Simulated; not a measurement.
# CaPdBi, r2SCAN: a self-consistent calculation at fixed positions

Program: an electronic-structure code (development build), plane waves with its own PAW datasets. The cell is a known structure type with other elements put in, at an estimated volume. It was generated, and needn't be a real material.

## Input

Lengths are in Å, energies in eV and positions fractional. Keys for the starting density, mixing and convergence are left out.

```yaml
crystal:
  lattice:
    - [0.0, 3.322288, 3.322288]
    - [3.322288, 0.0, 3.322288]
    - [3.322288, 3.322288, 0.0]
  atoms:
    - { symbol: Ca, position: [0.0, 0.0, 0.0] }
    - { symbol: Pd, position: [0.25, 0.25, 0.25] }
    - { symbol: Bi, position: [0.5, 0.5, 0.5] }
kpoints:
  mp_grid: { grid: [5, 5, 5], shift: [0.0, 0.0, 0.0] }
magnetization:
  spin_polarized: false
scf:
  occupations: { method: fermi_dirac }
  lower_state_search: "off"
hamiltonian:
  pseudopotentials: { kind: paw }
  xc: r2scan
basis:
  ecutwfc: 500
```

## Result

- Free energy: -21220.8436 eV per cell, -7073.6145 eV per atom (its zero depends on the PAW datasets)
- Energy extrapolated to zero smearing: -21220.8201 eV per cell
- Valence electrons: 43
- k-points at the start of the run: 10
- Spin: not polarised

Electrons near each atom are the smooth valence density's integral over a sphere (radii in Å: Ca 1.40, Pd 1.40, Bi 1.40). The spheres may overlap, only waves up to 11 Å⁻¹ are summed, and the values aren't ionic charges.

| Atom | Electrons |
|---|---|
| Ca 1 | 8.54 |
| Pd 2 | 17.40 |
| Bi 3 | 12.97 |

Long-wave Fourier components of the smooth valence density, as the integral over the cell of the density times exp(-iG·r), in electrons:

| h k l | d, Å | Re | Im |
|---|---|---|---|
| 0 1 0 | 3.836 | -3.21 | -13.7 |
| 1 0 0 | 3.836 | -3.21 | -13.7 |
| 1 1 1 | 3.836 | -3.21 | 13.7 |
| 0 0 1 | 3.836 | -3.21 | -13.7 |
| 0 1 1 | 3.322 | 2.22 | 0.00 |
| 1 0 1 | 3.322 | 2.22 | 0.00 |
| 1 1 0 | 3.322 | 2.22 | 0.00 |
| 1 -1 0 | 2.349 | 19.3 | 0.00 |
| 0 1 -1 | 2.349 | 19.3 | 0.00 |
| 1 0 -1 | 2.349 | 19.3 | 0.00 |
| 1 2 1 | 2.349 | 19.3 | 0.00 |
| 2 1 1 | 2.349 | 19.3 | 0.00 |
| 1 1 2 | 2.349 | 19.3 | 0.00 |
| 0 2 1 | 2.003 | -0.74 | 7.37 |

This state isn't known to be the ground state.
